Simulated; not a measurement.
# B6Cr2Th, r2SCAN: a self-consistent calculation at fixed positions

Program: an electronic-structure code (development build), plane waves with its own PAW datasets. The cell is strained, with displaced atoms. It was generated, and needn't be a real material.

## Input

Lengths are in Å, energies in eV and positions fractional. Keys for the starting density, mixing and convergence are left out.

```yaml
crystal:
  lattice:
    - [-1.623817, 3.389444, 4.305517]
    - [3.247422, -0.033419, 0.026255]
    - [1.554069, 3.38292, -4.326711]
  atoms:
    - { symbol: B, position: [0.547737, 0.284281, 0.927952] }
    - { symbol: B, position: [0.018067, 0.252707, 0.478092] }
    - { symbol: B, position: [0.478929, 0.622937, 0.103829] }
    - { symbol: B, position: [0.946792, 0.76211, 0.513188] }
    - { symbol: Cr, position: [0.333462, 0.883417, 0.669937] }
    - { symbol: Cr, position: [0.647978, 0.198569, 0.346579] }
    - { symbol: Th, position: [0.050009, 0.036546, 0.013808] }
    - { symbol: B, position: [0.637579, 0.533156, 0.64189] }
    - { symbol: B, position: [0.336713, 0.514649, 0.329433] }
kpoints:
  mp_grid: { grid: [4, 6, 4], shift: [0.5, 0.5, 0.5] }
magnetization:
  spin_polarized: false
scf:
  occupations: { method: fermi_dirac }
  lower_state_search: "off"
hamiltonian:
  pseudopotentials: { kind: paw }
  xc: r2scan
basis:
  ecutwfc: 500
```

## Result

- Free energy: -20950.5666 eV per cell, -2327.8407 eV per atom (its zero depends on the PAW datasets)
- Energy extrapolated to zero smearing: -20950.5034 eV per cell
- Valence electrons: 58
- k-points at the start of the run: 48
- Spin: not polarised

Electrons near each atom are the smooth valence density's integral over a sphere (radii in Å: B 1.15, Cr 1.40, Th 1.40). The spheres may overlap, only waves up to 11 Å⁻¹ are summed, and the values aren't ionic charges.

| Atom | Electrons |
|---|---|
| B 1 | 3.06 |
| B 2 | 3.36 |
| B 3 | 3.34 |
| B 4 | 3.37 |
| Cr 5 | 13.82 |
| Cr 6 | 14.18 |
| Th 7 | 8.69 |
| B 8 | 2.94 |
| B 9 | 3.15 |

Long-wave Fourier components of the smooth valence density, as the integral over the cell of the density times exp(-iG·r), in electrons:

| h k l | d, Å | Re | Im |
|---|---|---|---|
| 0 0 1 | 5.349 | -7.96 | -0.83 |
| 1 0 0 | 5.318 | -8.40 | -2.68 |
| 1 0 -1 | 4.329 | -5.73 | -3.04 |
| 1 0 1 | 3.386 | 17.2 | -1.90 |
| 0 1 0 | 3.056 | 9.85 | -3.61 |
| 1 -1 -1 | 3.024 | 8.63 | 3.31 |
| 1 -1 0 | 2.951 | -11.0 | -5.96 |
| 0 1 1 | 2.904 | -13.3 | 4.57 |
| 0 0 2 | 2.675 | -2.53 | 0.03 |
| 1 0 -2 | 2.660 | 20.1 | 2.55 |
| 2 0 0 | 2.659 | -1.17 | -2.50 |
| 2 0 -1 | 2.649 | 16.9 | 0.78 |
| 0 1 -1 | 2.458 | 8.51 | -2.73 |
| 1 1 0 | 2.425 | 10.0 | -2.17 |

This state isn't known to be the ground state. Spin polarisation was switched off, and a magnetic state may lie much lower.
